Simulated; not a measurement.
# P4Ga4, a composed functional: a self-consistent calculation at fixed positions

Program: an electronic-structure code (development build), plane waves with its own PAW datasets. The cell is a crystal's, with a point defect. It was generated, and needn't be a real material.

## Input

Lengths are in Å, energies in eV and positions fractional. Keys for the starting density, mixing and convergence are left out.

```yaml
crystal:
  lattice:
    - [-5.390639, -0.009453, -0.028023]
    - [0.028023, 0.004107, 5.459451]
    - [2.718783, 5.437214, 2.747843]
  atoms:
    - { symbol: P, position: [0.024328, 0.985075, 0.997633] }
    - { symbol: Ga, position: [0.45339, 0.549773, 0.986134] }
    - { symbol: Ga, position: [0.717945, 0.747369, 0.482823] }
    - { symbol: Ga, position: [0.274064, 0.247178, 0.504059] }
    - { symbol: P, position: [0.878572, 0.215735, 0.225071] }
    - { symbol: Ga, position: [0.397175, 0.611414, 0.265919] }
    - { symbol: P, position: [0.706439, 0.922922, 0.782303] }
    - { symbol: P, position: [0.090001, 0.402145, 0.72447] }
kpoints:
  mp_grid: { grid: [4, 4, 4], shift: [0.0, 0.0, 0.5] }
magnetization:
  spin_polarized: false
scf:
  occupations: { method: fermi_dirac, width: 0.0447 }
  lower_state_search: "off"
hamiltonian:
  pseudopotentials: { kind: paw }
  xc: { exchange: { pbe: 0.81, rpbe: 0.19 }, correlation: pbesol }
basis:
  ecutwfc: 420
```

## Result

- Free energy: -18191.9233 eV per cell, -2273.9904 eV per atom (its zero depends on the PAW datasets)
- Energy extrapolated to zero smearing: -18191.9184 eV per cell
- Valence electrons: 72
- k-points at the start of the run: 32
- Spin: not polarised

Electrons near each atom are the smooth valence density's integral over a sphere (radii in Å: P 1.39, Ga 1.40). The spheres may overlap, only waves up to 11 Å⁻¹ are summed, and the values aren't ionic charges.

| Atom | Electrons |
|---|---|
| P 1 | 4.97 |
| Ga 2 | 12.27 |
| Ga 3 | 12.36 |
| Ga 4 | 12.38 |
| P 5 | 4.44 |
| Ga 6 | 12.82 |
| P 7 | 5.04 |
| P 8 | 4.61 |

Long-wave Fourier components of the smooth valence density, as its integral over the cell times exp(-iG·r), in electrons:

| h k l | d, Å | Re | Im |
|---|---|---|---|
| 0 0 1 | 5.430 | -8.15 | -7.76 |
| 0 1 1 | 4.881 | 0.27 | 10.3 |
| 0 1 0 | 4.875 | -14.7 | 7.19 |
| 1 0 -1 | 4.835 | 1.26 | -9.19 |
| 1 0 0 | 4.822 | -15.6 | -6.63 |
| 1 -1 -1 | 3.856 | -16.4 | 5.86 |
| 1 1 0 | 3.816 | 0.69 | -1.35 |
| 1 -1 -2 | 3.149 | 29.6 | -13.2 |
| 1 -1 0 | 3.139 | 28.6 | 19.7 |
| 1 1 -1 | 3.124 | 31.8 | 13.2 |
| 1 1 1 | 3.120 | 25.4 | -11.9 |
| 0 1 2 | 3.019 | -5.69 | -2.99 |
| 0 1 -1 | 3.015 | -10.9 | -3.47 |
| 1 0 -2 | 3.010 | -3.64 | 4.66 |

This state isn't known to be the ground state.
